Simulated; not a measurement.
# Cd2FAs2, PBE: a self-consistent calculation at fixed positions

Program: an electronic-structure code (development build), plane waves with its own PAW datasets. The cell is a known structure type with other elements put in, at an estimated volume. It was generated, and needn't be a real material.

## Input

Lengths are in Å, energies in eV and positions fractional. Keys for the starting density, mixing and convergence are left out.

```yaml
crystal:
  lattice:
    - [2.108427, 3.651902, 0.0]
    - [-2.108427, 3.651902, 0.0]
    - [0.0, 0.0, 6.932125]
  atoms:
    - { symbol: Cd, position: [0.3333, 0.3334, 0.6369] }
    - { symbol: Cd, position: [0.6667, 0.6666, 0.3631] }
    - { symbol: F, position: [0.0, 0.0, 0.0] }
    - { symbol: As, position: [0.3333, 0.3334, 0.2405] }
    - { symbol: As, position: [0.6667, 0.6666, 0.7595] }
kpoints:
  mp_grid: { grid: [5, 5, 3], shift: [0.0, 0.0, 0.5] }
magnetization:
  spin_polarized: false
scf:
  occupations: { method: cold, width: 0.086 }
  lower_state_search: "off"
hamiltonian:
  pseudopotentials: { kind: paw }
  xc: pbe
basis:
  ecutwfc: 420
```

## Result

- Free energy: -27026.7211 eV per cell, -5405.3442 eV per atom (its zero depends on the PAW datasets)
- Energy extrapolated to zero smearing: -27026.7202 eV per cell
- Valence electrons: 77
- k-points at the start of the run: 24
- Spin: not polarised

Electrons near each atom are the smooth valence density's integral over a sphere (radii in Å: Cd 1.40, F 0.96, As 1.40). The spheres may overlap, only waves up to 11 Å⁻¹ are summed, and the values aren't ionic charges.

| Atom | Electrons |
|---|---|
| Cd 1 | 18.92 |
| Cd 2 | 18.92 |
| F 3 | 6.55 |
| As 4 | 13.88 |
| As 5 | 13.88 |

Long-wave Fourier components of the smooth valence density, as its integral over the cell times exp(-iG·r), in electrons:

| h k l | d, Å | Re | Im |
|---|---|---|---|
| 0 0 1 | 6.932 | -15.4 | 0.00 |
| 0 1 0 | 3.652 | -20.2 | 0.00 |
| 1 0 0 | 3.652 | -20.2 | 0.00 |
| 1 1 0 | 3.652 | -20.2 | 0.00 |
| 0 0 2 | 3.466 | -20.1 | 0.00 |
| 0 1 1 | 3.231 | 14.7 | 0.00 |
| 0 1 -1 | 3.231 | 14.0 | 0.00 |
| 1 0 1 | 3.231 | 14.7 | 0.00 |
| 1 0 -1 | 3.231 | 14.0 | 0.00 |
| 1 1 1 | 3.231 | 14.0 | 0.00 |
| 1 1 -1 | 3.231 | 14.7 | 0.00 |
| 0 1 2 | 2.514 | -6.41 | 0.00 |
| 0 1 -2 | 2.514 | 37.2 | 0.00 |
| 1 0 2 | 2.514 | -6.43 | 0.00 |

This state isn't known to be the ground state.
